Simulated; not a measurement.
# Ca5S5, revPBE: a self-consistent calculation at fixed positions

Program: an electronic-structure code (development build), plane waves with its own PAW datasets. The cell is a slab in vacuum. It was generated, and needn't be a real material.

## Input

Lengths are in Å, energies in eV and positions fractional. Keys for the starting density, mixing and convergence are left out.

```yaml
crystal:
  lattice:
    - [3.93759, 0.0, 0.0]
    - [2.055336, 3.545597, 0.0]
    - [0.0, 0.0, 26.285432]
  atoms:
    - { symbol: Ca, position: [0.132841, 0.036463, 0.02923] }
    - { symbol: Ca, position: [0.529197, 0.315183, 0.156739] }
    - { symbol: Ca, position: [0.753301, 0.74606, 0.279397] }
    - { symbol: Ca, position: [0.183111, 0.088481, 0.40654] }
    - { symbol: Ca, position: [0.66732, 0.319529, 0.533851] }
    - { symbol: S, position: [0.790862, 0.793957, 0.101966] }
    - { symbol: S, position: [0.187663, 0.022817, 0.223332] }
    - { symbol: S, position: [0.467703, 0.423458, 0.340214] }
    - { symbol: S, position: [0.86153, 0.673794, 0.463797] }
    - { symbol: S, position: [0.166943, 0.115373, 0.583831] }
kpoints:
  mp_grid: { grid: [5, 5, 1], shift: [0.0, 0.0, 0.0] }
magnetization:
  spin_polarized: false
scf:
  occupations: { method: fermi_dirac }
  lower_state_search: "off"
hamiltonian:
  pseudopotentials: { kind: paw }
  xc: revpbe
basis:
  ecutwfc: 420
```

## Result

- Free energy: -13636.7531 eV per cell, -1363.6753 eV per atom (its zero depends on the PAW datasets)
- Energy extrapolated to zero smearing: -13636.6345 eV per cell
- Valence electrons: 80
- k-points at the start of the run: 13
- Spin: not polarised

Electrons near each atom are the smooth valence density's integral over a sphere (radii in Å: Ca 1.40, S 1.32). The spheres may overlap, only waves up to 11 Å⁻¹ are summed, and the values aren't ionic charges.

| Atom | Electrons |
|---|---|
| Ca 1 | 8.32 |
| Ca 2 | 8.61 |
| Ca 3 | 8.60 |
| Ca 4 | 8.50 |
| Ca 5 | 8.81 |
| S 6 | 5.45 |
| S 7 | 5.46 |
| S 8 | 5.40 |
| S 9 | 5.40 |
| S 10 | 5.32 |

Long-wave Fourier components of the smooth valence density, as its integral over the cell times exp(-iG·r), in electrons:

| h k l | d, Å | Re | Im |
|---|---|---|---|
| 0 0 1 | 26.285 | -13.0 | -35.9 |
| 0 0 2 | 13.143 | 10.4 | -8.64 |
| 0 0 3 | 8.762 | -5.33 | -1.23 |
| 0 0 4 | 6.571 | 3.15 | -9.56 |
| 0 0 5 | 5.257 | 3.36 | 1.59 |
| 0 0 6 | 4.381 | -2.59 | -4.69 |
| 0 0 7 | 3.755 | 13.0 | 0.75 |
| 0 1 0 | 3.546 | 8.35 | -8.00 |
| 0 1 1 | 3.514 | 7.59 | 2.89 |
| 0 1 -1 | 3.514 | 2.66 | 7.27 |
| 1 1 0 | 3.478 | 2.23 | -7.82 |
| 1 1 1 | 3.448 | 1.91 | 7.66 |
| 1 1 -1 | 3.448 | -0.32 | 0.45 |
| 0 1 2 | 3.423 | -1.71 | -9.24 |

This state isn't known to be the ground state.
